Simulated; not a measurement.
# Co4P4, r2SCAN: a self-consistent calculation at fixed positions

Program: an electronic-structure code (development build), plane waves with its own PAW datasets. The cell is a known structure type with other elements put in, at an estimated volume. It was generated, and needn't be a real material.

## Input

Lengths are in Å, energies in eV and positions fractional. Keys for the starting density, mixing and convergence are left out.

```yaml
crystal:
  lattice:
    - [5.8849918, 0.0, 0.0]
    - [0.0, 5.31630795, 0.0]
    - [0.0, 0.0, 3.10101443]
  atoms:
    - { symbol: Co, position: [0.16, 0.0, 0.25] }
    - { symbol: Co, position: [0.84, 0.0, 0.75] }
    - { symbol: Co, position: [0.66, 0.5, 0.75] }
    - { symbol: Co, position: [0.34, 0.5, 0.25] }
    - { symbol: P, position: [0.63, 0.2, 0.25] }
    - { symbol: P, position: [0.37, 0.8, 0.75] }
    - { symbol: P, position: [0.13, 0.3, 0.75] }
    - { symbol: P, position: [0.87, 0.7, 0.25] }
kpoints:
  mp_grid: { grid: [3, 4, 6], shift: [0.0, 0.5, 0.0] }
magnetization:
  spin_polarized: false
scf:
  occupations: { method: cold, width: 0.0704 }
  lower_state_search: "off"
hamiltonian:
  pseudopotentials: { kind: paw }
  xc: r2scan
basis:
  ecutwfc: 500
```

## Result

- Free energy: -23564.2560 eV per cell, -2945.5320 eV per atom (its zero depends on the PAW datasets)
- Energy extrapolated to zero smearing: -23564.2544 eV per cell
- Valence electrons: 88
- k-points at the start of the run: 16
- Spin: not polarised

Electrons near each atom are the smooth valence density's integral over a sphere (radii in Å: Co 1.39, P 1.39). The spheres may overlap, only waves up to 11 Å⁻¹ are summed, and the values aren't ionic charges.

| Atom | Electrons |
|---|---|
| Co 1 | 17.45 |
| Co 2 | 17.45 |
| Co 3 | 17.45 |
| Co 4 | 17.45 |
| P 5 | 4.93 |
| P 6 | 4.93 |
| P 7 | 4.93 |
| P 8 | 4.93 |

Long-wave Fourier components of the smooth valence density, as its integral over the cell times exp(-iG·r), in electrons:

| h k l | d, Å | Re | Im |
|---|---|---|---|
| 1 1 0 | 3.945 | 28.1 | 0.00 |
| 1 -1 0 | 3.945 | 28.1 | 0.00 |
| 2 0 0 | 2.942 | -21.8 | 0.00 |
| 1 0 1 | 2.743 | -36.6 | 0.00 |
| 1 0 -1 | 2.743 | 36.6 | 0.00 |
| 0 2 0 | 2.658 | 43.1 | 0.00 |
| 2 1 0 | 2.575 | -4.44 | 0.00 |
| 2 -1 0 | 2.575 | 4.44 | 0.00 |
| 1 1 1 | 2.438 | 2.44 | 0.00 |
| 1 1 -1 | 2.438 | -2.44 | 0.00 |
| 1 -1 1 | 2.438 | -2.44 | 0.00 |
| 1 -1 -1 | 2.438 | 2.44 | 0.00 |
| 1 2 0 | 2.422 | 1.58 | 0.00 |
| 1 -2 0 | 2.422 | -1.58 | 0.00 |

This state isn't known to be the ground state.
